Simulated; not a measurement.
# Rb4Nb4O12, PBE: a self-consistent calculation at fixed positions

Program: an electronic-structure code (development build), plane waves with its own PAW datasets. The cell is a slab in vacuum. It was generated, and needn't be a real material.

## Input

Lengths are in Å, energies in eV and positions fractional. Keys for the starting density, mixing and convergence are left out.

```yaml
crystal:
  lattice:
    - [3.972715, 0.0, 0.0]
    - [-0.072604, 3.868521, 0.0]
    - [0.0, 0.0, 29.45917]
  atoms:
    - { symbol: Rb, position: [0.046886, 0.98614, 0.11295] }
    - { symbol: Rb, position: [0.028908, 0.958063, 0.259087] }
    - { symbol: Rb, position: [0.042028, 0.955208, 0.404788] }
    - { symbol: Rb, position: [0.080416, 0.946262, 0.54774] }
    - { symbol: Nb, position: [0.508247, 0.502657, 0.044604] }
    - { symbol: Nb, position: [0.524418, 0.478674, 0.187129] }
    - { symbol: Nb, position: [0.5431, 0.456646, 0.333935] }
    - { symbol: Nb, position: [0.566789, 0.410379, 0.478275] }
    - { symbol: O, position: [0.482828, 0.472653, 0.104128] }
    - { symbol: O, position: [0.546548, 0.457243, 0.25081] }
    - { symbol: O, position: [0.52926, 0.449107, 0.397033] }
    - { symbol: O, position: [0.574635, 0.4579, 0.539367] }
    - { symbol: O, position: [0.506065, 0.988848, 0.032131] }
    - { symbol: O, position: [0.520852, 0.967358, 0.179593] }
    - { symbol: O, position: [0.525584, 0.955243, 0.329952] }
    - { symbol: O, position: [0.576452, 0.940853, 0.473181] }
    - { symbol: O, position: [0.009856, 0.492119, 0.035168] }
    - { symbol: O, position: [0.014225, 0.452196, 0.175564] }
    - { symbol: O, position: [0.05501, 0.481678, 0.329882] }
    - { symbol: O, position: [0.058813, 0.413912, 0.474397] }
kpoints:
  mp_grid: { grid: [5, 5, 1], shift: [0.0, 0.5, 0.0] }
magnetization:
  spin_polarized: false
scf:
  occupations: { method: fermi_dirac }
  lower_state_search: "off"
hamiltonian:
  pseudopotentials: { kind: paw }
  xc: pbe
basis:
  ecutwfc: 420
```

## Result

- Free energy: -38104.8725 eV per cell, -1905.2436 eV per atom (its zero depends on the PAW datasets)
- Energy extrapolated to zero smearing: -38104.8695 eV per cell
- Valence electrons: 160
- k-points at the start of the run: 13
- Spin: not polarised

Electrons near each atom are the smooth valence density's integral over a sphere (radii in Å: Rb 1.40, Nb 1.40, O 0.95). The spheres may overlap, only waves up to 11 Å⁻¹ are summed, and the values aren't ionic charges.

| Atom | Electrons |
|---|---|
| Rb 1 | 7.62 |
| Rb 2 | 7.58 |
| Rb 3 | 7.60 |
| Rb 4 | 7.53 |
| Nb 5 | 12.28 |
| Nb 6 | 12.04 |
| Nb 7 | 12.17 |
| Nb 8 | 12.43 |
| O 9 | 5.82 |
| O 10 | 5.71 |
| O 11 | 5.72 |
| O 12 | 5.73 |
| O 13 | 5.74 |
| O 14 | 5.80 |
| O 15 | 5.81 |
| O 16 | 5.84 |
| O 17 | 5.71 |
| O 18 | 5.74 |
| O 19 | 5.77 |
| O 20 | 5.78 |

Long-wave Fourier components of the smooth valence density, as its integral over the cell times exp(-iG·r), in electrons:

| h k l | d, Å | Re | Im |
|---|---|---|---|
| 0 0 1 | 29.459 | -18.0 | -82.9 |
| 0 0 2 | 14.730 | 21.7 | -8.79 |
| 0 0 3 | 9.820 | -13.4 | -20.3 |
| 0 0 4 | 7.365 | 14.2 | -14.4 |
| 0 0 5 | 5.892 | -6.05 | -2.32 |
| 0 0 6 | 4.910 | 23.0 | -20.2 |
| 0 0 7 | 4.208 | -12.1 | -29.2 |
| 1 0 0 | 3.972 | -31.0 | 4.53 |
| 1 0 1 | 3.936 | 1.92 | 12.9 |
| 1 0 -1 | 3.936 | -2.46 | -22.1 |
| 0 1 0 | 3.869 | -29.6 | -7.88 |
| 0 1 1 | 3.836 | -4.73 | 21.7 |
| 0 1 -1 | 3.836 | 2.69 | -12.3 |
| 1 0 2 | 3.835 | -7.46 | 1.64 |

This state isn't known to be the ground state.
